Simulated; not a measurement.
# YbBi2Be2, PBE0: a self-consistent calculation at fixed positions

Program: an electronic-structure code (development build), plane waves with its own PAW datasets. The cell is a known structure type with other elements put in, at an estimated volume. It was generated, and needn't be a real material.

## Input

Lengths are in Å, energies in eV and positions fractional. Keys for the starting density, mixing and convergence are left out.

```yaml
crystal:
  lattice:
    - [2.24208526, 3.88340213, 0.0]
    - [-2.24208526, 3.88340213, 0.0]
    - [0.0, 0.0, 7.25439572]
  atoms:
    - { symbol: Yb, position: [0.0, 0.0, 0.0], spin: 1.0 }
    - { symbol: Bi, position: [0.6667, 0.6666, 0.24119] }
    - { symbol: Bi, position: [0.3333, 0.3334, 0.75881] }
    - { symbol: Be, position: [0.6667, 0.6666, 0.6308] }
    - { symbol: Be, position: [0.3333, 0.3334, 0.3692] }
kpoints:
  mp_grid: { grid: [3, 3, 2], shift: [0, 0, 0] }
magnetization:
  spin_polarized: true
scf:
  occupations: { method: gaussian, width: 0.0137 }
hamiltonian:
  pseudopotentials: { kind: paw }
  xc: pbe0
basis:
  ecutwfc: 420
```

## Result

The hybrid ran on the mesh above. Its free energy and density were then corrected to a 5×5×3 mesh, by adding the change that a PBE run showed between the two meshes.

- Free energy: -38771.7764 eV per cell, -7754.3553 eV per atom (its zero depends on the PAW datasets)
- Valence electrons: 58
- k-points at the start of the run: 8
- Spin: collinear
- Total spin moment of the cell: about 0.1 μB

Electrons near each atom are the smooth valence density's integral over a sphere (radii in Å: Yb 1.40, Bi 1.40, Be 1.31). The spheres may overlap, only waves up to 11 Å⁻¹ are summed, and the values aren't ionic charges. The spin moments are the program's own, from other spheres that don't overlap.

| Atom | Electrons | Spin moment, μB |
|---|---|---|
| Yb 1 | 22.14 | 0.01 |
| Bi 2 | 13.04 | 0.01 |
| Bi 3 | 13.04 | 0.01 |
| Be 4 | 1.33 | 0.03 |
| Be 5 | 1.33 | 0.03 |

Long-wave Fourier components of the smooth valence density, as its integral over the cell times exp(-iG·r), in electrons:

| h k l | d, Å | Re | Im |
|---|---|---|---|
| 0 0 1 | 7.254 | 21.4 | 0.00 |
| 0 1 0 | 3.883 | 7.85 | 0.00 |
| 1 0 0 | 3.883 | 7.86 | 0.00 |
| 1 1 0 | 3.883 | 7.86 | 0.00 |
| 0 0 2 | 3.627 | -0.80 | 0.00 |
| 0 1 1 | 3.424 | 32.5 | 0.00 |
| 0 1 -1 | 3.424 | 2.80 | 0.00 |
| 1 0 1 | 3.424 | 32.5 | 0.00 |
| 1 0 -1 | 3.424 | 2.80 | 0.00 |
| 1 1 1 | 3.424 | 2.80 | 0.00 |
| 1 1 -1 | 3.424 | 32.5 | 0.00 |
| 0 1 2 | 2.651 | 23.9 | 0.00 |
| 0 1 -2 | 2.651 | 20.4 | 0.00 |
| 1 0 2 | 2.651 | 23.9 | 0.00 |

This state isn't known to be the ground state.
